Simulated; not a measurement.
# Bi2Au2K4, PBE: a self-consistent calculation at fixed positions

Program: an electronic-structure code (development build), plane waves with its own PAW datasets. The cell is a known structure type with other elements put in, then strained and with its atoms displaced. It was generated, and needn't be a real material.

## Input

Lengths are in Å, energies in eV and positions fractional. Keys for the starting density, mixing and convergence are left out.

```yaml
crystal:
  lattice:
    - [5.324991, 4.169917, -0.02211]
    - [5.377601, -4.236213, -0.032281]
    - [0.032604, -0.007683, -6.385264]
  atoms:
    - { symbol: Bi, position: [0.232049, 0.763916, 0.734243] }
    - { symbol: Bi, position: [0.763199, 0.226882, 0.263241] }
    - { symbol: Au, position: [0.485119, 0.544615, 0.001421] }
    - { symbol: Au, position: [0.514222, 0.509625, 0.505147] }
    - { symbol: K, position: [0.724464, 0.981724, 0.738984] }
    - { symbol: K, position: [0.309646, 0.045901, 0.237585] }
    - { symbol: K, position: [0.972209, 0.654497, 0.263557] }
    - { symbol: K, position: [0.006824, 0.312486, 0.79145] }
kpoints:
  mp_grid: { grid: [3, 3, 3], shift: [0.0, 0.0, 0.0] }
magnetization:
  spin_polarized: false
scf:
  occupations: { method: fermi_dirac }
  lower_state_search: "off"
hamiltonian:
  pseudopotentials: { kind: paw }
  xc: pbe
basis:
  ecutwfc: 420
```

## Result

- Free energy: -57245.8602 eV per cell, -7155.7325 eV per atom (its zero depends on the PAW datasets)
- Energy extrapolated to zero smearing: -57245.8586 eV per cell
- Valence electrons: 104
- k-points at the start of the run: 14
- Spin: not polarised

Electrons near each atom are the smooth valence density's integral over a sphere (radii in Å: Bi 1.40, Au 1.40, K 1.40). The spheres may overlap, only waves up to 11 Å⁻¹ are summed, and the values aren't ionic charges.

| Atom | Electrons |
|---|---|
| Bi 1 | 13.00 |
| Bi 2 | 12.95 |
| Au 3 | 17.78 |
| Au 4 | 17.81 |
| K 5 | 7.84 |
| K 6 | 7.83 |
| K 7 | 7.83 |
| K 8 | 7.84 |

Long-wave Fourier components of the smooth valence density, as the integral over the cell of the density times exp(-iG·r), in electrons:

| h k l | d, Å | Re | Im |
|---|---|---|---|
| 0 1 0 | 6.651 | -22.9 | 3.78 |
| 1 0 0 | 6.571 | -20.4 | 1.43 |
| 0 0 1 | 6.385 | -0.98 | 0.11 |
| 1 1 0 | 5.351 | 41.9 | -4.55 |
| 0 1 1 | 4.625 | -13.5 | 1.41 |
| 1 0 1 | 4.589 | 11.7 | -2.49 |
| 0 1 -1 | 4.587 | 13.5 | 0.40 |
| 1 0 -1 | 4.569 | -10.0 | -4.98 |
| 1 -1 0 | 4.203 | 1.86 | 5.46 |
| 1 1 1 | 4.122 | -3.03 | 1.04 |
| 1 1 -1 | 4.081 | -1.84 | -7.56 |
| 1 -1 -1 | 3.514 | 18.0 | 5.22 |
| 1 -1 1 | 3.507 | -17.2 | 7.23 |
| 0 2 0 | 3.325 | 10.5 | -12.3 |

This state isn't known to be the ground state.
